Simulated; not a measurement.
# Ga2B2O6, PBE: a self-consistent calculation at fixed positions

Program: an electronic-structure code (development build), plane waves with its own PAW datasets. The cell is strained, with displaced atoms. It was generated, and needn't be a real material.

## Input

Lengths are in Å, energies in eV and positions fractional. Keys for the starting density, mixing and convergence are left out.

```yaml
crystal:
  lattice:
    - [2.390449, 4.033104, -0.080595]
    - [-2.130515, 3.883032, -0.011868]
    - [-0.157809, -2.693989, 4.619266]
  atoms:
    - { symbol: Ga, position: [0.024834, 0.93493, 0.007727] }
    - { symbol: Ga, position: [0.508928, 0.490374, 0.505764] }
    - { symbol: B, position: [0.228285, 0.236577, 0.752937] }
    - { symbol: B, position: [0.743012, 0.74929, 0.250625] }
    - { symbol: O, position: [0.55205, 0.962996, 0.758929] }
    - { symbol: O, position: [0.226965, 0.558658, 0.729509] }
    - { symbol: O, position: [0.917148, 0.24344, 0.751586] }
    - { symbol: O, position: [0.411987, 0.090125, 0.275378] }
    - { symbol: O, position: [0.702556, 0.4873, 0.223639] }
    - { symbol: O, position: [0.080201, 0.750108, 0.259105] }
kpoints:
  mp_grid: { grid: [5, 5, 4], shift: [0.0, 0.5, 0.5] }
magnetization:
  spin_polarized: false
scf:
  occupations: { method: fermi_dirac }
  lower_state_search: "off"
hamiltonian:
  pseudopotentials: { kind: paw }
  xc: pbe
basis:
  ecutwfc: 420
```

## Result

- Free energy: -11285.2537 eV per cell, -1128.5254 eV per atom (its zero depends on the PAW datasets)
- Energy extrapolated to zero smearing: -11285.2537 eV per cell
- Valence electrons: 68
- k-points at the start of the run: 50
- Spin: not polarised

Electrons near each atom are the smooth valence density's integral over a sphere (radii in Å: Ga 1.40, B 1.15, O 0.95). The spheres may overlap, only waves up to 11 Å⁻¹ are summed, and the values aren't ionic charges.

| Atom | Electrons |
|---|---|
| Ga 1 | 13.47 |
| Ga 2 | 13.42 |
| B 3 | 4.71 |
| B 4 | 5.08 |
| O 5 | 5.94 |
| O 6 | 5.90 |
| O 7 | 5.91 |
| O 8 | 5.90 |
| O 9 | 6.08 |
| O 10 | 5.94 |

Long-wave Fourier components of the smooth valence density, as its integral over the cell times exp(-iG·r), in electrons:

| h k l | d, Å | Re | Im |
|---|---|---|---|
| 0 0 1 | 4.586 | -0.59 | -0.05 |
| 1 0 0 | 3.832 | -1.04 | -2.12 |
| 1 1 -1 | 3.820 | 1.15 | 1.30 |
| 0 1 0 | 3.687 | -1.06 | 3.22 |
| 1 0 -1 | 3.538 | 15.8 | -1.06 |
| 1 1 0 | 3.394 | 14.1 | 2.91 |
| 0 1 -1 | 3.314 | 10.7 | 3.64 |
| 1 1 -2 | 2.623 | 20.1 | 5.23 |
| 0 1 1 | 2.572 | 20.4 | 4.06 |
| 1 0 1 | 2.570 | 18.4 | 0.67 |
| 2 1 -1 | 2.342 | 6.78 | 0.14 |
| 1 0 -2 | 2.314 | -0.40 | 0.90 |
| 0 0 2 | 2.293 | -7.33 | -1.37 |
| 1 -1 0 | 2.256 | 6.36 | -6.64 |

This state isn't known to be the ground state.
